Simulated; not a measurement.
# Cl9Li6, a composed functional: a self-consistent calculation at fixed positions

Program: an electronic-structure code (development build), plane waves with its own PAW datasets. The cell is a known structure type with other elements put in, then strained and with its atoms displaced. It was generated, and needn't be a real material.

## Input

Lengths are in Å, energies in eV and positions fractional. Keys for the starting density, mixing and convergence are left out.

```yaml
crystal:
  lattice:
    - [-0.006156, 5.052955, 5.050452]
    - [5.084816, -0.014259, 5.058556]
    - [5.089489, 5.065731, -0.018932]
  atoms:
    - { symbol: Cl, position: [0.25734, 0.221446, 0.268965] }
    - { symbol: Cl, position: [0.682599, 0.771306, 0.744852] }
    - { symbol: Cl, position: [5.4e-05, 0.997025, 0.975281] }
    - { symbol: Li, position: [0.489689, 0.95958, 0.045404] }
    - { symbol: Li, position: [0.486713, 0.997705, 0.49986] }
    - { symbol: Li, position: [0.001942, 0.464683, 0.499285] }
    - { symbol: Li, position: [0.973898, 0.483785, 0.986634] }
    - { symbol: Li, position: [0.520903, 0.462602, 0.008561] }
    - { symbol: Li, position: [0.032096, 0.968786, 0.488074] }
    - { symbol: Cl, position: [0.737911, 0.23853, 0.245856] }
    - { symbol: Cl, position: [0.237466, 0.731514, 0.26466] }
    - { symbol: Cl, position: [0.253681, 0.745276, 0.733297] }
    - { symbol: Cl, position: [0.72713, 0.241827, 0.780791] }
    - { symbol: Cl, position: [0.232458, 0.251242, 0.789822] }
    - { symbol: Cl, position: [0.767014, 0.773457, 0.219465] }
kpoints:
  mp_grid: { grid: [3, 3, 3], shift: [0.5, 0.5, 0.5] }
magnetization:
  spin_polarized: false
scf:
  occupations: { method: fermi_dirac }
  lower_state_search: "off"
hamiltonian:
  pseudopotentials: { kind: paw }
  xc: { exchange: r2scan, correlation: pbe }
basis:
  ecutwfc: 500
```

## Result

- Free energy: -11004.2266 eV per cell, -733.6151 eV per atom (its zero depends on the PAW datasets)
- Energy extrapolated to zero smearing: -11004.1159 eV per cell
- Valence electrons: 81
- k-points at the start of the run: 14
- Spin: not polarised

Electrons near each atom are the smooth valence density's integral over a sphere (radii in Å: Cl 1.28, Li 1.40). The spheres may overlap, only waves up to 11 Å⁻¹ are summed, and the values aren't ionic charges.

| Atom | Electrons |
|---|---|
| Cl 1 | 6.34 |
| Cl 2 | 6.32 |
| Cl 3 | 6.14 |
| Li 4 | 2.81 |
| Li 5 | 2.96 |
| Li 6 | 2.60 |
| Li 7 | 2.75 |
| Li 8 | 2.91 |
| Li 9 | 2.74 |
| Cl 10 | 6.30 |
| Cl 11 | 6.27 |
| Cl 12 | 6.26 |
| Cl 13 | 6.26 |
| Cl 14 | 6.22 |
| Cl 15 | 6.24 |

Long-wave Fourier components of the smooth valence density, as its integral over the cell times exp(-iG·r), in electrons:

| h k l | d, Å | Re | Im |
|---|---|---|---|
| 0 0 1 | 5.872 | 7.28 | -0.10 |
| 0 1 0 | 5.865 | 8.23 | -0.16 |
| 1 0 0 | 5.853 | 3.12 | -0.79 |
| 1 1 1 | 5.843 | 7.92 | 1.05 |
| 0 1 1 | 5.090 | 0.37 | -3.08 |
| 1 0 1 | 5.066 | 1.12 | 2.37 |
| 1 1 0 | 5.064 | 1.39 | -0.24 |
| 1 0 -1 | 3.594 | 0.36 | 4.05 |
| 1 -1 0 | 3.591 | -0.87 | 0.98 |
| 0 1 -1 | 3.591 | 0.45 | -1.14 |
| 1 1 2 | 3.590 | -0.23 | -0.48 |
| 1 2 1 | 3.586 | 0.51 | 2.15 |
| 2 1 1 | 3.572 | -0.54 | 4.19 |
| 0 1 2 | 3.070 | 7.15 | -0.48 |

This state isn't known to be the ground state.
